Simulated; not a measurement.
# Ni3Ta, HSE06: a self-consistent calculation at fixed positions

Program: an electronic-structure code (development build), plane waves with its own PAW datasets. The cell is a known structure type with other elements put in, at an estimated volume. It was generated, and needn't be a real material.

## Input

Lengths are in Å, energies in eV and positions fractional. Keys for the starting density, mixing and convergence are left out.

```yaml
crystal:
  lattice:
    - [3.651715, 0.0, 0.0]
    - [0.0, 3.651715, 0.0]
    - [0.0, 0.0, 3.651715]
  atoms:
    - { symbol: Ni, position: [0.0, 0.5, 0.5] }
    - { symbol: Ni, position: [0.5, 0.0, 0.5] }
    - { symbol: Ni, position: [0.5, 0.5, 0.0] }
    - { symbol: Ta, position: [0.0, 0.0, 0.0] }
kpoints:
  mp_grid: { grid: [3, 3, 3], shift: [0, 0, 0] }
magnetization:
  spin_polarized: false
scf:
  occupations: { method: gaussian, width: 0.2477 }
hamiltonian:
  pseudopotentials: { kind: paw }
  xc: hse06
basis:
  ecutwfc: 420
```

## Result

The hybrid ran on the mesh above. Its free energy and density were then corrected to a 5×5×5 mesh, by adding the change that a PBE run showed between the two meshes.

- Free energy: -27446.1151 eV per cell, -6861.5288 eV per atom (its zero depends on the PAW datasets)
- Valence electrons: 67
- k-points at the start of the run: 4
- Spin: not polarised

Electrons near each atom are the smooth valence density's integral over a sphere (radii in Å: Ni 1.38, Ta 1.40). The spheres may overlap, only waves up to 11 Å⁻¹ are summed, and the values aren't ionic charges.

| Atom | Electrons |
|---|---|
| Ni 1 | 18.12 |
| Ni 2 | 18.12 |
| Ni 3 | 18.12 |
| Ta 4 | 11.43 |

Long-wave Fourier components of the smooth valence density, as the integral over the cell of the density times exp(-iG·r), in electrons:

| h k l | d, Å | Re | Im |
|---|---|---|---|
| 0 0 1 | 3.652 | -6.92 | 0.00 |
| 0 1 0 | 3.652 | -6.92 | 0.00 |
| 1 0 0 | 3.652 | -6.92 | 0.00 |
| 0 1 1 | 2.582 | -7.32 | 0.00 |
| 0 1 -1 | 2.582 | -7.32 | 0.00 |
| 1 0 1 | 2.582 | -7.32 | 0.00 |
| 1 0 -1 | 2.582 | -7.32 | 0.00 |
| 1 1 0 | 2.582 | -7.32 | 0.00 |
| 1 -1 0 | 2.582 | -7.32 | 0.00 |
| 1 1 1 | 2.108 | 36.6 | 0.00 |
| 1 1 -1 | 2.108 | 36.6 | 0.00 |
| 1 -1 1 | 2.108 | 36.6 | 0.00 |
| 1 -1 -1 | 2.108 | 36.6 | 0.00 |
| 0 0 2 | 1.826 | 31.8 | 0.00 |

This state isn't known to be the ground state. Spin polarisation was switched off, and a magnetic state may lie much lower.
